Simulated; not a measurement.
# NiZnSr2O6, PBE: a self-consistent calculation at fixed positions

Program: an electronic-structure code (development build), plane waves with its own PAW datasets. The cell is a known structure type with other elements put in, then strained and with its atoms displaced. It was generated, and needn't be a real material.

## Input

Lengths are in Å, energies in eV and positions fractional. Keys for the starting density, mixing and convergence are left out.

```yaml
crystal:
  lattice:
    - [0.054185, 3.858588, 3.680762]
    - [3.96386, 0.012185, 3.722761]
    - [4.066582, 4.00331, -0.090537]
  atoms:
    - { symbol: Ni, position: [0.029524, 0.990886, 0.943052] }
    - { symbol: Zn, position: [0.47847, 0.484748, 0.560327] }
    - { symbol: Sr, position: [0.224266, 0.205932, 0.262808] }
    - { symbol: Sr, position: [0.758282, 0.734679, 0.728603] }
    - { symbol: O, position: [0.693781, 0.285543, 0.252393] }
    - { symbol: O, position: [0.200061, 0.750146, 0.266211] }
    - { symbol: O, position: [0.22168, 0.777532, 0.750355] }
    - { symbol: O, position: [0.753159, 0.275522, 0.785959] }
    - { symbol: O, position: [0.22784, 0.321408, 0.721895] }
    - { symbol: O, position: [0.703281, 0.71773, 0.27239] }
kpoints:
  mp_grid: { grid: [4, 4, 4], shift: [0.5, 0.5, 0.5] }
magnetization:
  spin_polarized: false
scf:
  occupations: { method: fermi_dirac }
  lower_state_search: "off"
hamiltonian:
  pseudopotentials: { kind: paw }
  xc: pbe
basis:
  ecutwfc: 420
```

## Result

- Free energy: -19648.4105 eV per cell, -1964.8410 eV per atom (its zero depends on the PAW datasets)
- Energy extrapolated to zero smearing: -19648.2704 eV per cell
- Valence electrons: 86
- k-points at the start of the run: 32
- Spin: not polarised

Electrons near each atom are the smooth valence density's integral over a sphere (radii in Å: Ni 1.38, Zn 1.40, Sr 1.40, O 0.95). The spheres may overlap, only waves up to 11 Å⁻¹ are summed, and the values aren't ionic charges.

| Atom | Electrons |
|---|---|
| Ni 1 | 18.95 |
| Zn 2 | 13.58 |
| Sr 3 | 8.08 |
| Sr 4 | 8.16 |
| O 5 | 5.47 |
| O 6 | 5.52 |
| O 7 | 5.82 |
| O 8 | 5.70 |
| O 9 | 5.81 |
| O 10 | 5.59 |

Long-wave Fourier components of the smooth valence density, as its integral over the cell times exp(-iG·r), in electrons:

| h k l | d, Å | Re | Im |
|---|---|---|---|
| 0 0 1 | 4.612 | 2.75 | 8.90 |
| 1 1 1 | 4.467 | 5.42 | 4.02 |
| 0 1 0 | 4.459 | 2.27 | 0.70 |
| 1 0 0 | 4.391 | 6.86 | -4.20 |
| 0 1 1 | 3.986 | 20.6 | -0.68 |
| 1 0 1 | 3.921 | 21.4 | 4.42 |
| 1 1 0 | 3.745 | 22.7 | -2.06 |
| 1 1 2 | 2.852 | 18.3 | 8.49 |
| 0 1 -1 | 2.756 | 19.8 | -0.06 |
| 1 0 -1 | 2.745 | 17.8 | -3.84 |
| 1 -1 0 | 2.742 | 20.5 | -6.84 |
| 1 2 1 | 2.714 | 19.5 | 6.63 |
| 2 1 1 | 2.663 | 20.7 | 2.62 |
| 0 1 2 | 2.428 | 5.33 | 12.4 |

This state isn't known to be the ground state.
